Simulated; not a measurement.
# Ca4Au4Pb2, PBE: a self-consistent calculation at fixed positions

Program: an electronic-structure code (development build), plane waves with its own PAW datasets. The cell is a slab in vacuum. It was generated, and needn't be a real material.

## Input

Lengths are in Å, energies in eV and positions fractional. Keys for the starting density, mixing and convergence are left out.

```yaml
crystal:
  lattice:
    - [3.899964, 0.0, 0.0]
    - [0.144676, 11.638415, 0.0]
    - [0.0, 0.0, 14.390133]
  atoms:
    - { symbol: Ca, position: [0.499395, 0.226609, 0.045645] }
    - { symbol: Ca, position: [0.516208, 0.564349, 0.185209] }
    - { symbol: Ca, position: [0.46648, 0.872683, 0.032457] }
    - { symbol: Ca, position: [0.514775, 0.069491, 0.321797] }
    - { symbol: Au, position: [0.021277, 0.672816, 0.065668] }
    - { symbol: Au, position: [0.028787, 0.067353, 0.148063] }
    - { symbol: Au, position: [0.978616, 0.439944, 0.041684] }
    - { symbol: Au, position: [0.980467, 0.550959, 0.35079] }
    - { symbol: Pb, position: [0.033498, 0.306185, 0.252759] }
    - { symbol: Pb, position: [0.985874, 0.814103, 0.264897] }
kpoints:
  mp_grid: { grid: [5, 2, 1], shift: [0.5, 0.0, 0.0] }
magnetization:
  spin_polarized: false
scf:
  occupations: { method: gaussian, width: 0.0387 }
  lower_state_search: "off"
hamiltonian:
  pseudopotentials: { kind: paw }
  xc: pbe
basis:
  ecutwfc: 420
```

## Result

- Free energy: -83679.5110 eV per cell, -8367.9511 eV per atom (its zero depends on the PAW datasets)
- Energy extrapolated to zero smearing: -83679.5053 eV per cell
- Valence electrons: 144
- k-points at the start of the run: 6
- Spin: not polarised

Electrons near each atom are the smooth valence density's integral over a sphere (radii in Å: Ca 1.40, Au 1.40, Pb 1.40). The spheres may overlap, only waves up to 11 Å⁻¹ are summed, and the values aren't ionic charges.

| Atom | Electrons |
|---|---|
| Ca 1 | 8.35 |
| Ca 2 | 8.43 |
| Ca 3 | 8.32 |
| Ca 4 | 8.33 |
| Au 5 | 17.83 |
| Au 6 | 17.77 |
| Au 7 | 17.76 |
| Au 8 | 17.69 |
| Pb 9 | 11.94 |
| Pb 10 | 11.90 |

Long-wave Fourier components of the smooth valence density, as its integral over the cell times exp(-iG·r), in electrons:

| h k l | d, Å | Re | Im |
|---|---|---|---|
| 0 0 1 | 14.390 | 51.9 | -91.5 |
| 0 1 0 | 11.638 | -18.1 | 4.70 |
| 0 1 1 | 9.049 | -2.08 | 6.55 |
| 0 1 -1 | 9.049 | -5.29 | -5.94 |
| 0 0 2 | 7.195 | -4.05 | -26.7 |
| 0 1 2 | 6.120 | -14.7 | -3.36 |
| 0 1 -2 | 6.120 | -9.69 | 11.5 |
| 0 2 0 | 5.819 | 13.1 | -15.2 |
| 0 2 1 | 5.395 | -19.1 | -7.77 |
| 0 2 -1 | 5.395 | 9.71 | 11.3 |
| 0 0 3 | 4.797 | 31.1 | -21.2 |
| 0 2 2 | 4.525 | -5.97 | 9.67 |
| 0 2 -2 | 4.525 | 5.25 | -0.53 |
| 0 1 3 | 4.435 | -14.5 | 19.0 |

This state isn't known to be the ground state.
